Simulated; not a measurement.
# S2CsSe6, r2SCAN: a self-consistent calculation at fixed positions

Program: an electronic-structure code (development build), plane waves with its own PAW datasets. The cell is a known structure type with other elements put in, then strained and with its atoms displaced. It was generated, and needn't be a real material.

## Input

Lengths are in Å, energies in eV and positions fractional. Keys for the starting density, mixing and convergence are left out.

```yaml
crystal:
  lattice:
    - [0.017195, 5.607896, 0.060053]
    - [4.15388, 0.012557, -0.018266]
    - [2.134331, 2.693082, -10.90696]
  atoms:
    - { symbol: S, position: [0.297381, 0.864638, 0.340622] }
    - { symbol: S, position: [0.716319, 0.149333, 0.652078] }
    - { symbol: Cs, position: [0.046214, 0.985924, 0.987811] }
    - { symbol: Se, position: [0.258628, 0.179975, 0.538585] }
    - { symbol: Se, position: [0.738072, 0.719195, 0.493248] }
    - { symbol: Se, position: [0.610983, 0.393445, 0.201394] }
    - { symbol: Se, position: [0.127089, 0.334914, 0.192849] }
    - { symbol: Se, position: [0.423044, 0.642062, 0.779595] }
    - { symbol: Se, position: [0.857979, 0.529662, 0.807356] }
kpoints:
  mp_grid: { grid: [4, 5, 2], shift: [0.5, 0.5, 0.0] }
magnetization:
  spin_polarized: false
scf:
  occupations: { method: gaussian, width: 0.0805 }
  lower_state_search: "off"
hamiltonian:
  pseudopotentials: { kind: paw }
  xc: r2scan
basis:
  ecutwfc: 500
```

## Result

- Free energy: -40361.3135 eV per cell, -4484.5904 eV per atom (its zero depends on the PAW datasets)
- Energy extrapolated to zero smearing: -40361.3053 eV per cell
- Valence electrons: 117
- k-points at the start of the run: 20
- Spin: not polarised

Electrons near each atom are the smooth valence density's integral over a sphere (radii in Å: S 1.32, Cs 1.40, Se 1.40). The spheres may overlap, only waves up to 11 Å⁻¹ are summed, and the values aren't ionic charges.

| Atom | Electrons |
|---|---|
| S 1 | 4.79 |
| S 2 | 4.87 |
| Cs 3 | 6.75 |
| Se 4 | 14.57 |
| Se 5 | 14.60 |
| Se 6 | 14.71 |
| Se 7 | 14.78 |
| Se 8 | 14.83 |
| Se 9 | 14.84 |

Long-wave Fourier components of the smooth valence density, as its integral over the cell times exp(-iG·r), in electrons:

| h k l | d, Å | Re | Im |
|---|---|---|---|
| 0 0 1 | 10.926 | -10.2 | 3.97 |
| 0 0 2 | 5.463 | -16.6 | -7.42 |
| 1 0 0 | 5.459 | -2.71 | 1.66 |
| 1 0 1 | 5.403 | 2.11 | -2.64 |
| 1 0 -1 | 4.490 | 15.7 | 1.86 |
| 1 0 2 | 4.398 | 4.18 | 0.08 |
| 0 1 1 | 4.087 | -33.5 | -6.73 |
| 0 1 0 | 4.074 | -24.6 | -5.35 |
| 0 0 3 | 3.642 | -47.7 | 5.03 |
| 0 1 2 | 3.622 | 6.12 | 2.76 |
| 0 1 -1 | 3.594 | 9.44 | -1.81 |
| 1 0 -2 | 3.483 | 14.3 | -2.72 |
| 1 0 3 | 3.412 | 9.56 | -3.38 |
| 1 1 1 | 3.348 | 27.3 | 2.18 |

This state isn't known to be the ground state.
